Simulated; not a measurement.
# S4MnGa2, PBE: a self-consistent calculation at fixed positions

Program: an electronic-structure code (development build), plane waves with its own PAW datasets. The cell is a known structure type with other elements put in, then strained and with its atoms displaced. It was generated, and needn't be a real material.

## Input

Lengths are in Å, energies in eV and positions fractional. Keys for the starting density, mixing and convergence are left out.

```yaml
crystal:
  lattice:
    - [-0.005119, 5.311247, -0.004839]
    - [5.310377, -0.005119, -0.002348]
    - [2.654854, 2.65765, -5.050383]
  atoms:
    - { symbol: S, position: [0.353586, 0.326282, 0.759662] }
    - { symbol: S, position: [0.641399, 0.133123, 0.267115] }
    - { symbol: S, position: [0.748239, 0.885413, 0.798061] }
    - { symbol: S, position: [0.14872, 0.621683, 0.21519] }
    - { symbol: Mn, position: [0.257952, 0.726512, 0.518895] }
    - { symbol: Ga, position: [0.772272, 0.290649, 0.474751] }
    - { symbol: Ga, position: [0.909457, 0.003868, 0.976113] }
kpoints:
  mp_grid: { grid: [4, 4, 4], shift: [0.5, 0.5, 0.5] }
magnetization:
  spin_polarized: false
scf:
  occupations: { method: fermi_dirac }
  lower_state_search: "off"
hamiltonian:
  pseudopotentials: { kind: paw }
  xc: pbe
basis:
  ecutwfc: 420
```

## Result

- Free energy: -15072.7408 eV per cell, -2153.2487 eV per atom (its zero depends on the PAW datasets)
- Energy extrapolated to zero smearing: -15072.5835 eV per cell
- Valence electrons: 65
- k-points at the start of the run: 32
- Spin: not polarised

Electrons near each atom are the smooth valence density's integral over a sphere (radii in Å: S 1.32, Mn 1.40, Ga 1.40). The spheres may overlap, only waves up to 11 Å⁻¹ are summed, and the values aren't ionic charges.

| Atom | Electrons |
|---|---|
| S 1 | 5.45 |
| S 2 | 5.56 |
| S 3 | 5.66 |
| S 4 | 5.37 |
| Mn 5 | 14.26 |
| Ga 6 | 12.74 |
| Ga 7 | 12.65 |

Long-wave Fourier components of the smooth valence density, as its integral over the cell times exp(-iG·r), in electrons:

| h k l | d, Å | Re | Im |
|---|---|---|---|
| 0 0 1 | 5.047 | -10.7 | 1.31 |
| 1 0 1 | 4.704 | 10.4 | 6.24 |
| 0 1 1 | 4.701 | 12.9 | 2.41 |
| 0 1 0 | 4.698 | 7.22 | 0.51 |
| 1 0 0 | 4.697 | 7.16 | 4.70 |
| 1 -1 0 | 3.759 | -14.2 | 9.69 |
| 1 1 1 | 3.752 | -13.2 | 5.65 |
| 1 -1 1 | 3.016 | 24.7 | 15.5 |
| 1 -1 -1 | 3.014 | 28.9 | -6.31 |
| 1 1 2 | 3.014 | 26.3 | -5.62 |
| 1 1 0 | 3.008 | 24.2 | 12.0 |
| 1 0 2 | 2.845 | 0.41 | 4.45 |
| 0 1 2 | 2.843 | 9.66 | 6.61 |
| 0 1 -1 | 2.841 | 14.3 | -3.08 |

This state isn't known to be the ground state.
